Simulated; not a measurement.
# Co2O6Ca2, r2SCAN: a self-consistent calculation at fixed positions

Program: an electronic-structure code (development build), plane waves with its own PAW datasets. The cell is a known structure type with other elements put in, at an estimated volume. It was generated, and needn't be a real material.

## Input

Lengths are in Å, energies in eV and positions fractional. Keys for the starting density, mixing and convergence are left out.

```yaml
crystal:
  lattice:
    - [0.0, 3.78766811, 3.78766811]
    - [3.78766811, 0.0, 3.78766811]
    - [3.78766811, 3.78766811, 0.0]
  atoms:
    - { symbol: Co, position: [0.0, 0.0, 0.0], spin: 5.0 }
    - { symbol: Co, position: [0.5, 0.5, 0.5], spin: -5.0 }
    - { symbol: O, position: [0.75, 0.25, 0.25] }
    - { symbol: O, position: [0.25, 0.75, 0.75] }
    - { symbol: O, position: [0.25, 0.75, 0.25] }
    - { symbol: O, position: [0.75, 0.25, 0.75] }
    - { symbol: O, position: [0.25, 0.25, 0.75] }
    - { symbol: O, position: [0.75, 0.75, 0.25] }
    - { symbol: Ca, position: [0.25, 0.25, 0.25] }
    - { symbol: Ca, position: [0.75, 0.75, 0.75] }
kpoints:
  mp_grid: { grid: [4, 4, 4], shift: [0.0, 0.0, 0.0] }
magnetization:
  spin_polarized: true
scf:
  occupations: { method: fermi_dirac, width: 0.0338 }
hamiltonian:
  pseudopotentials: { kind: paw }
  xc: r2scan
basis:
  ecutwfc: 500
```

## Result

- Free energy: -17321.3716 eV per cell, -1732.1372 eV per atom (its zero depends on the PAW datasets)
- Energy extrapolated to zero smearing: -17321.3660 eV per cell
- Valence electrons: 90
- k-points at the start of the run: 36 (the crystal's symmetry wasn't imposed)
- Spin: collinear
- Total spin moment of the cell: about 5.4 μB

Electrons near each atom are the smooth valence density's integral over a sphere (radii in Å: Co 1.39, O 0.95, Ca 1.40). The spheres may overlap, only waves up to 11 Å⁻¹ are summed, and the values aren't ionic charges. The spin moments are the program's own, from other spheres that don't overlap.

| Atom | Electrons | Spin moment, μB |
|---|---|---|
| Co 1 | 17.77 | 2.17 |
| Co 2 | 17.78 | 2.09 |
| O 3 | 5.68 | 0.12 |
| O 4 | 5.68 | 0.12 |
| O 5 | 5.68 | 0.15 |
| O 6 | 5.68 | 0.15 |
| O 7 | 5.68 | 0.12 |
| O 8 | 5.68 | 0.12 |
| Ca 9 | 8.34 | 0.00 |
| Ca 10 | 8.34 | 0.00 |

Long-wave Fourier components of the smooth valence density, as the integral over the cell of the density times exp(-iG·r), in electrons:

| h k l | d, Å | Re | Im |
|---|---|---|---|
| 0 1 1 | 3.788 | 24.0 | 0.00 |
| 1 0 1 | 3.788 | 24.0 | 0.00 |
| 1 1 0 | 3.788 | 24.0 | 0.00 |
| 0 1 -1 | 2.678 | 24.9 | 0.00 |
| 1 0 -1 | 2.678 | 24.9 | 0.00 |
| 1 1 2 | 2.678 | 24.9 | 0.00 |
| 1 2 1 | 2.678 | 24.9 | 0.00 |
| 1 -1 0 | 2.678 | 24.9 | 0.00 |
| 2 1 1 | 2.678 | 24.9 | 0.00 |
| 0 1 2 | 2.284 | -0.03 | 0.00 |
| 0 2 1 | 2.284 | -0.03 | 0.00 |
| 1 0 2 | 2.284 | 0.04 | 0.00 |
| 1 1 -1 | 2.284 | -0.03 | 0.00 |
| 1 2 0 | 2.284 | -0.03 | 0.00 |

This state isn't known to be the ground state.
